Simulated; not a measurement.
# CeAu2In, r2SCAN: a self-consistent calculation at fixed positions

Program: an electronic-structure code (development build), plane waves with its own PAW datasets. The cell matches entry 1510379 of the Crystallography Open Database, at 0.971 times its volume per atom.

## Input

Lengths are in Å, energies in eV and positions fractional. Keys for the starting density, mixing and convergence are left out.

```yaml
crystal:
  lattice:
    - [0.0, 3.510589, 3.510589]
    - [3.510589, 0.0, 3.510589]
    - [3.510589, 3.510589, 0.0]
  atoms:
    - { symbol: Ce, position: [0.0, 0.0, 0.0] }
    - { symbol: Au, position: [0.25, 0.25, 0.25] }
    - { symbol: Au, position: [0.75, 0.75, 0.75] }
    - { symbol: In, position: [0.5, 0.5, 0.5] }
kpoints:
  mp_grid: { grid: [5, 5, 5], shift: [0.0, 0.0, 0.0] }
magnetization:
  spin_polarized: false
scf:
  occupations: { method: gaussian, width: 0.1441 }
  lower_state_search: standard
hamiltonian:
  pseudopotentials: { kind: paw }
  xc: r2scan
basis:
  ecutwfc: 500
```

## Result

- Free energy: -38531.2613 eV per cell, -9632.8153 eV per atom (its zero depends on the PAW datasets)
- Energy extrapolated to zero smearing: -38531.2382 eV per cell
- Valence electrons: 63
- k-points at the start of the run: 10
- Spin: not polarised

Electrons near each atom are the smooth valence density's integral over a sphere (radii in Å: Ce 1.40, Au 1.40, In 1.40). The spheres may overlap, only waves up to 11 Å⁻¹ are summed, and the values aren't ionic charges.

| Atom | Electrons |
|---|---|
| Ce 1 | 9.33 |
| Au 2 | 17.94 |
| Au 3 | 17.94 |
| In 4 | 11.46 |

Long-wave Fourier components of the smooth valence density, as its integral over the cell times exp(-iG·r), in electrons:

| h k l | d, Å | Re | Im |
|---|---|---|---|
| 0 0 1 | 4.054 | -2.61 | 0.00 |
| 0 1 0 | 4.054 | -2.61 | 0.00 |
| 1 0 0 | 4.054 | -2.61 | 0.00 |
| 1 1 1 | 4.054 | -2.61 | 0.00 |
| 0 1 1 | 3.511 | -12.3 | 0.00 |
| 1 0 1 | 3.511 | -12.3 | 0.00 |
| 1 1 0 | 3.511 | -12.3 | 0.00 |
| 0 1 -1 | 2.482 | 28.5 | 0.00 |
| 1 0 -1 | 2.482 | 28.5 | 0.00 |
| 1 1 2 | 2.482 | 28.5 | 0.00 |
| 1 2 1 | 2.482 | 28.5 | 0.00 |
| 1 -1 0 | 2.482 | 28.5 | 0.00 |
| 2 1 1 | 2.482 | 28.5 | 0.00 |
| 0 1 2 | 2.117 | -3.27 | 0.00 |

This state isn't known to be the ground state.
